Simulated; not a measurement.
# B8C15N8, r2SCAN: a self-consistent calculation at fixed positions

Program: an electronic-structure code (development build), plane waves with its own PAW datasets. The cell is a crystal's, with a point defect. It was generated, and needn't be a real material.

## Input

Lengths are in Å, energies in eV and positions fractional. Keys for the starting density, mixing and convergence are left out.

```yaml
crystal:
  lattice:
    - [2.531212, -2.416877, -3.519093]
    - [2.48322, 7.321669, -3.602473]
    - [2.502491, 2.392635, 3.515763]
  atoms:
    - { symbol: B, position: [0.969853, 0.208421, 0.320033] }
    - { symbol: B, position: [0.721954, 0.468186, 0.325] }
    - { symbol: B, position: [0.475672, 0.711608, 0.313759] }
    - { symbol: B, position: [0.21876, 0.967493, 0.305527] }
    - { symbol: B, position: [0.977307, 0.713234, 0.823402] }
    - { symbol: B, position: [0.716971, 0.969784, 0.80707] }
    - { symbol: B, position: [0.459669, 0.223273, 0.794276] }
    - { symbol: B, position: [0.20714, 0.477217, 0.79996] }
    - { symbol: C, position: [0.784463, 0.287325, 0.927884] }
    - { symbol: C, position: [0.533011, 0.529407, 0.925609] }
    - { symbol: C, position: [0.283651, 0.786264, 0.935545] }
    - { symbol: C, position: [0.032285, 0.041752, 0.929665] }
    - { symbol: C, position: [0.789451, 0.783172, 0.434541] }
    - { symbol: C, position: [0.536063, 0.03669, 0.437183] }
    - { symbol: C, position: [0.263186, 0.281708, 0.431] }
    - { symbol: C, position: [0.038178, 0.535472, 0.430784] }
    - { symbol: C, position: [0.972821, 0.212281, 0.807494] }
    - { symbol: C, position: [0.726367, 0.467755, 0.807115] }
    - { symbol: C, position: [0.207579, 0.967829, 0.812971] }
    - { symbol: C, position: [0.975322, 0.722831, 0.321401] }
    - { symbol: C, position: [0.705665, 0.977509, 0.307774] }
    - { symbol: C, position: [0.459075, 0.216211, 0.303101] }
    - { symbol: C, position: [0.209625, 0.467748, 0.305722] }
    - { symbol: "N", position: [0.781655, 0.280629, 0.425813] }
    - { symbol: "N", position: [0.534796, 0.527975, 0.440365] }
    - { symbol: "N", position: [0.268113, 0.779884, 0.433528] }
    - { symbol: "N", position: [0.02654, 0.030402, 0.441245] }
    - { symbol: "N", position: [0.799499, 0.777614, 0.943382] }
    - { symbol: "N", position: [0.536293, 0.038784, 0.945012] }
    - { symbol: "N", position: [0.281105, 0.280886, 0.935] }
    - { symbol: "N", position: [0.032758, 0.532356, 0.937463] }
kpoints:
  mp_grid: { grid: [4, 3, 5], shift: [0.0, 0.0, 0.5] }
magnetization:
  spin_polarized: false
scf:
  occupations: { method: fermi_dirac }
  lower_state_search: "off"
hamiltonian:
  pseudopotentials: { kind: paw }
  xc: r2scan
basis:
  ecutwfc: 500
```

## Result

- Free energy: -8102.2371 eV per cell, -261.3625 eV per atom (its zero depends on the PAW datasets)
- Energy extrapolated to zero smearing: -8102.1989 eV per cell
- Valence electrons: 124
- k-points at the start of the run: 31
- Spin: not polarised

Electrons near each atom are the smooth valence density's integral over a sphere (radii in Å: B 1.15, C 1.06, N 1.02). The spheres may overlap, only waves up to 11 Å⁻¹ are summed, and the values aren't ionic charges.

| Atom | Electrons |
|---|---|
| B 1 | 4.99 |
| B 2 | 4.66 |
| B 3 | 4.49 |
| B 4 | 4.47 |
| B 5 | 4.86 |
| B 6 | 4.46 |
| B 7 | 4.77 |
| B 8 | 4.69 |
| C 9 | 4.83 |
| C 10 | 4.28 |
| C 11 | 4.36 |
| C 12 | 5.12 |
| C 13 | 4.82 |
| C 14 | 5.09 |
| C 15 | 4.94 |
| C 16 | 4.98 |
| C 17 | 4.84 |
| C 18 | 4.87 |
| C 19 | 4.71 |
| C 20 | 4.98 |
| C 21 | 4.84 |
| C 22 | 4.72 |
| C 23 | 4.77 |
| N 24 | 5.57 |
| N 25 | 5.67 |
| N 26 | 5.41 |
| N 27 | 5.64 |
| N 28 | 5.36 |
| N 29 | 5.55 |
| N 30 | 5.57 |
| N 31 | 5.71 |

Long-wave Fourier components of the smooth valence density, as the integral over the cell of the density times exp(-iG·r), in electrons:

| h k l | d, Å | Re | Im |
|---|---|---|---|
| 0 1 0 | 8.086 | 0.69 | -4.07 |
| 1 0 0 | 4.271 | 4.83 | 0.24 |
| 0 1 1 | 4.237 | 3.09 | -1.05 |
| 1 0 -1 | 4.217 | 1.49 | -2.73 |
| 1 1 0 | 4.104 | -0.97 | 3.53 |
| 0 0 1 | 4.099 | -1.59 | -2.72 |
| 0 2 0 | 4.043 | 2.45 | -0.49 |
| 1 -1 -1 | 3.979 | -2.81 | -2.39 |
| 1 1 -1 | 3.538 | -8.92 | 1.18 |
| 1 -1 0 | 3.517 | -0.28 | -3.19 |
| 0 2 1 | 3.482 | -0.14 | 2.73 |
| 0 1 -1 | 3.263 | -1.91 | -0.98 |
| 1 2 0 | 3.253 | -2.53 | -0.40 |
| 1 -2 -1 | 3.152 | 0.77 | 0.95 |

This state isn't known to be the ground state.
